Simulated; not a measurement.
# CrF3K, a composed functional: a self-consistent calculation at fixed positions

Program: an electronic-structure code (development build), plane waves with its own PAW datasets. The cell is a known structure type with other elements put in, at an estimated volume. It was generated, and needn't be a real material.

## Input

Lengths are in Å, energies in eV and positions fractional. Keys for the starting density, mixing and convergence are left out.

```yaml
crystal:
  lattice:
    - [4.084839, 0.0, 0.0]
    - [0.0, 4.084839, 0.0]
    - [0.0, 0.0, 4.084839]
  atoms:
    - { symbol: Cr, position: [0.5, 0.5, 0.5], spin: 3.0 }
    - { symbol: F, position: [0.5, 0.5, 0.0], spin: 0.0 }
    - { symbol: F, position: [0.0, 0.5, 0.5], spin: 0.0 }
    - { symbol: F, position: [0.5, 0.0, 0.5], spin: 0.0 }
    - { symbol: K, position: [0.0, 0.0, 0.0], spin: 0.0 }
kpoints:
  mp_grid: { grid: [3, 3, 3], shift: [0, 0, 0] }
magnetization:
  spin_polarized: true
scf:
  occupations: { method: gaussian, width: 0.0228 }
hamiltonian:
  pseudopotentials: { kind: paw }
  xc: { preset: r2scan0, exx: 0.07 }
basis:
  ecutwfc: 500
```

## Result

The hybrid ran on the mesh above. Its free energy and density were then corrected to a 5×5×5 mesh, by adding the change that an r2SCAN run showed between the two meshes.

- Free energy: -7359.2472 eV per cell, -1471.8494 eV per atom (its zero depends on the PAW datasets)
- Valence electrons: 44
- k-points at the start of the run: 4
- Spin: collinear
- Total spin moment of the cell: about 4.0 μB

Electrons near each atom are the smooth valence density's integral over a sphere (radii in Å: Cr 1.40, F 0.96, K 1.40). The spheres may overlap, only waves up to 11 Å⁻¹ are summed, and the values aren't ionic charges. The spin moments are the program's own, from other spheres that don't overlap.

| Atom | Electrons | Spin moment, μB |
|---|---|---|
| Cr 1 | 13.52 | 3.24 |
| F 2 | 6.78 | 0.02 |
| F 3 | 6.78 | 0.02 |
| F 4 | 6.78 | 0.02 |
| K 5 | 7.83 | 0.00 |

Long-wave Fourier components of the smooth valence density, as its integral over the cell times exp(-iG·r), in electrons:

| h k l | d, Å | Re | Im |
|---|---|---|---|
| 0 0 1 | 4.085 | -10.9 | 0.00 |
| 0 1 0 | 4.085 | -10.9 | 0.00 |
| 1 0 0 | 4.085 | -10.9 | 0.00 |
| 0 1 1 | 2.888 | 8.63 | 0.00 |
| 0 1 -1 | 2.888 | 8.63 | 0.00 |
| 1 0 1 | 2.888 | 8.63 | 0.00 |
| 1 0 -1 | 2.888 | 8.63 | 0.00 |
| 1 1 0 | 2.888 | 8.63 | 0.00 |
| 1 -1 0 | 2.888 | 8.63 | 0.00 |
| 1 1 1 | 2.358 | 10.0 | 0.00 |
| 1 1 -1 | 2.358 | 10.0 | 0.00 |
| 1 -1 1 | 2.358 | 10.0 | 0.00 |
| 1 -1 -1 | 2.358 | 10.0 | 0.00 |
| 0 0 2 | 2.042 | 22.3 | 0.00 |

This state isn't known to be the ground state. A hybrid can settle in a wrong state on a partly filled d or f shell, so these values are doubtful.
